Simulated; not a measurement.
# Y3Ag3Mg3, PBE: a self-consistent calculation at fixed positions

Program: an electronic-structure code (development build), plane waves with its own PAW datasets. The cell is strained, with displaced atoms. It was generated, and needn't be a real material.

## Input

Lengths are in Å, energies in eV and positions fractional. Keys for the starting density, mixing and convergence are left out.

```yaml
crystal:
  lattice:
    - [4.041034, 6.843018, 0.065121]
    - [-3.933233, 6.780779, -0.003542]
    - [0.037087, 0.019203, 4.193679]
  atoms:
    - { symbol: "Y", position: [0.596122, 0.405884, 0.493419] }
    - { symbol: "Y", position: [0.405518, 0.995794, 0.482648] }
    - { symbol: "Y", position: [0.995131, 0.584567, 0.47763] }
    - { symbol: Ag, position: [0.330317, 0.335047, 0.996416] }
    - { symbol: Ag, position: [0.676287, 0.672126, 0.006792] }
    - { symbol: Ag, position: [0.00535, 0.003022, 0.488917] }
    - { symbol: Mg, position: [0.253329, 0.750018, 0.010089] }
    - { symbol: Mg, position: [0.749285, 0.007028, 0.011745] }
    - { symbol: Mg, position: [0.995025, 0.240812, 0.007817] }
kpoints:
  mp_grid: { grid: [3, 3, 4], shift: [0.0, 0.5, 0.5] }
magnetization:
  spin_polarized: false
scf:
  occupations: { method: fermi_dirac, width: 0.0217 }
  lower_state_search: "off"
hamiltonian:
  pseudopotentials: { kind: paw }
  xc: pbe
basis:
  ecutwfc: 420
```

## Result

- Free energy: -40091.4490 eV per cell, -4454.6054 eV per atom (its zero depends on the PAW datasets)
- Energy extrapolated to zero smearing: -40091.4379 eV per cell
- Valence electrons: 120
- k-points at the start of the run: 18
- Spin: not polarised

Electrons near each atom are the smooth valence density's integral over a sphere (radii in Å: Y 1.40, Ag 1.40, Mg 1.40). The spheres may overlap, only waves up to 11 Å⁻¹ are summed, and the values aren't ionic charges.

| Atom | Electrons |
|---|---|
| Y 1 | 8.71 |
| Y 2 | 8.72 |
| Y 3 | 8.72 |
| Ag 4 | 18.08 |
| Ag 5 | 18.10 |
| Ag 6 | 18.12 |
| Mg 7 | 8.90 |
| Mg 8 | 8.90 |
| Mg 9 | 8.94 |

Long-wave Fourier components of the smooth valence density, as its integral over the cell times exp(-iG·r), in electrons:

| h k l | d, Å | Re | Im |
|---|---|---|---|
| 1 0 0 | 6.928 | 4.10 | 0.41 |
| 0 1 0 | 6.835 | 3.64 | -0.56 |
| 1 1 0 | 6.811 | 2.41 | -1.31 |
| 0 0 1 | 4.193 | 18.4 | -4.99 |
| 1 -1 0 | 3.986 | 27.6 | 2.31 |
| 2 1 0 | 3.972 | 27.9 | -5.40 |
| 1 2 0 | 3.919 | 29.7 | -1.87 |
| 1 0 1 | 3.619 | -15.1 | -0.61 |
| 0 1 -1 | 3.591 | -16.9 | 1.58 |
| 1 1 1 | 3.585 | -17.3 | 1.71 |
| 0 1 1 | 3.558 | -14.4 | -0.76 |
| 1 1 -1 | 3.557 | -16.0 | 2.26 |
| 1 0 -1 | 3.557 | -16.4 | 2.04 |
| 2 0 0 | 3.464 | 0.89 | 0.75 |

This state isn't known to be the ground state.
